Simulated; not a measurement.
# B2Os3Lu, a composed functional: a self-consistent calculation at fixed positions

Program: an electronic-structure code (development build), plane waves with its own PAW datasets. The cell is strained, with displaced atoms. It was generated, and needn't be a real material.

## Input

Lengths are in Å, energies in eV and positions fractional. Keys for the starting density, mixing and convergence are left out.

```yaml
crystal:
  lattice:
    - [5.49551, 0.01404, -0.022583]
    - [-2.735596, 4.687855, 0.025476]
    - [-0.012685, 0.0092, 3.061722]
  atoms:
    - { symbol: B, position: [0.337356, 0.687588, 0.051303] }
    - { symbol: B, position: [0.669778, 0.321298, 0.042051] }
    - { symbol: Os, position: [0.525677, 0.00284, 0.438314], spin: 2.0 }
    - { symbol: Os, position: [0.530123, 0.500236, 0.498579], spin: 2.0 }
    - { symbol: Os, position: [0.01508, 0.497369, 0.462929], spin: 2.0 }
    - { symbol: Lu, position: [0.996674, 0.976273, 0.966846] }
kpoints:
  mp_grid: { grid: [2, 2, 4], shift: [0, 0, 0] }
magnetization:
  spin_polarized: true
scf:
  occupations: { method: fermi_dirac, width: 0.0134 }
hamiltonian:
  pseudopotentials: { kind: paw }
  xc:
    exchange: hjs_pbesol
    correlation: pbesol
    exx: { coeff: 0.309, omega: 0.277 }
basis:
  ecutwfc: 420
```

## Result

The hybrid ran on the mesh above. Its free energy and density were then corrected to a 4×4×6 mesh, by adding the change that a PBEsol run showed between the two meshes.

- Free energy: -48844.4154 eV per cell, -8140.7359 eV per atom (its zero depends on the PAW datasets)
- Valence electrons: 79
- k-points at the start of the run: 12
- Spin: collinear, with every site's spin moment under 0.01 μB

Electrons near each atom are the smooth valence density's integral over a sphere (radii in Å: B 1.15, Os 1.40, Lu 1.40). The spheres may overlap, only waves up to 11 Å⁻¹ are summed, and the values aren't ionic charges.

| Atom | Electrons |
|---|---|
| B 1 | 3.52 |
| B 2 | 3.62 |
| Os 3 | 15.55 |
| Os 4 | 15.22 |
| Os 5 | 15.33 |
| Lu 6 | 22.93 |

Long-wave Fourier components of the smooth valence density, as its integral over the cell times exp(-iG·r), in electrons:

| h k l | d, Å | Re | Im |
|---|---|---|---|
| 1 0 0 | 4.753 | 6.54 | 3.73 |
| 1 -1 0 | 4.732 | 5.67 | -1.87 |
| 0 1 0 | 4.695 | 6.40 | 2.77 |
| 0 0 1 | 3.062 | -7.15 | -3.13 |
| 2 -1 0 | 2.748 | 10.5 | 0.59 |
| 1 1 0 | 2.726 | 9.90 | 3.24 |
| 1 -2 0 | 2.714 | 9.60 | -2.78 |
| 1 -1 -1 | 2.583 | 19.7 | -10.6 |
| 1 0 -1 | 2.579 | 21.1 | -6.30 |
| 0 1 1 | 2.572 | 21.7 | 4.88 |
| 1 0 1 | 2.569 | 21.4 | 3.24 |
| 1 -1 1 | 2.559 | 21.7 | 5.80 |
| 0 1 -1 | 2.557 | 22.5 | 0.07 |
| 2 0 0 | 2.377 | 33.1 | -5.30 |

This state isn't known to be the ground state.
